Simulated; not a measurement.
# AgAlSe2, r2SCAN: a self-consistent calculation at fixed positions

Program: an electronic-structure code (development build), plane waves with its own PAW datasets. The cell is a known structure type with other elements put in, at an estimated volume. It was generated, and needn't be a real material.

## Input

Lengths are in Å, energies in eV and positions fractional. Keys for the starting density, mixing and convergence are left out.

```yaml
crystal:
  lattice:
    - [3.690454, 0.0, 0.0]
    - [-1.845227, 3.196028, 0.0]
    - [0.0, 0.0, 7.212201]
  atoms:
    - { symbol: Ag, position: [0.3333, 0.6667, 0.545] }
    - { symbol: Al, position: [0.0, 0.0, 0.0] }
    - { symbol: Se, position: [0.3333, 0.6667, 0.186] }
    - { symbol: Se, position: [0.6667, 0.3333, 0.814] }
kpoints:
  mp_grid: { grid: [6, 6, 3], shift: [0.0, 0.0, 0.0] }
magnetization:
  spin_polarized: false
scf:
  occupations: { method: gaussian, width: 0.0498 }
  lower_state_search: "off"
hamiltonian:
  pseudopotentials: { kind: paw }
  xc: r2scan
basis:
  ecutwfc: 500
```

## Result

- Free energy: -19103.0662 eV per cell, -4775.7666 eV per atom (its zero depends on the PAW datasets)
- Energy extrapolated to zero smearing: -19103.0662 eV per cell
- Valence electrons: 54
- k-points at the start of the run: 34
- Spin: not polarised

Electrons near each atom are the smooth valence density's integral over a sphere (radii in Å: Ag 1.40, Al 1.40, Se 1.40). The spheres may overlap, only waves up to 11 Å⁻¹ are summed, and the values aren't ionic charges.

| Atom | Electrons |
|---|---|
| Ag 1 | 17.89 |
| Al 2 | 2.21 |
| Se 3 | 15.23 |
| Se 4 | 15.24 |

Long-wave Fourier components of the smooth valence density, as the integral over the cell of the density times exp(-iG·r), in electrons:

| h k l | d, Å | Re | Im |
|---|---|---|---|
| 0 0 1 | 7.212 | -3.01 | 4.84 |
| 0 0 2 | 3.606 | -4.03 | -7.61 |
| 1 0 0 | 3.196 | -17.4 | -11.4 |
| 0 1 0 | 3.196 | -17.4 | 11.4 |
| 1 -1 0 | 3.196 | -17.4 | 11.4 |
| 1 0 1 | 2.922 | -12.0 | 8.59 |
| 1 0 -1 | 2.922 | 16.3 | 12.1 |
| 0 1 1 | 2.922 | 16.3 | -12.1 |
| 0 1 -1 | 2.922 | -12.0 | -8.59 |
| 1 -1 1 | 2.922 | 16.3 | -12.1 |
| 1 -1 -1 | 2.922 | -12.0 | -8.58 |
| 0 0 3 | 2.404 | -24.2 | 7.82 |
| 0 1 2 | 2.392 | 18.3 | 10.4 |
| 0 1 -2 | 2.392 | -14.4 | 4.86 |

This state isn't known to be the ground state.
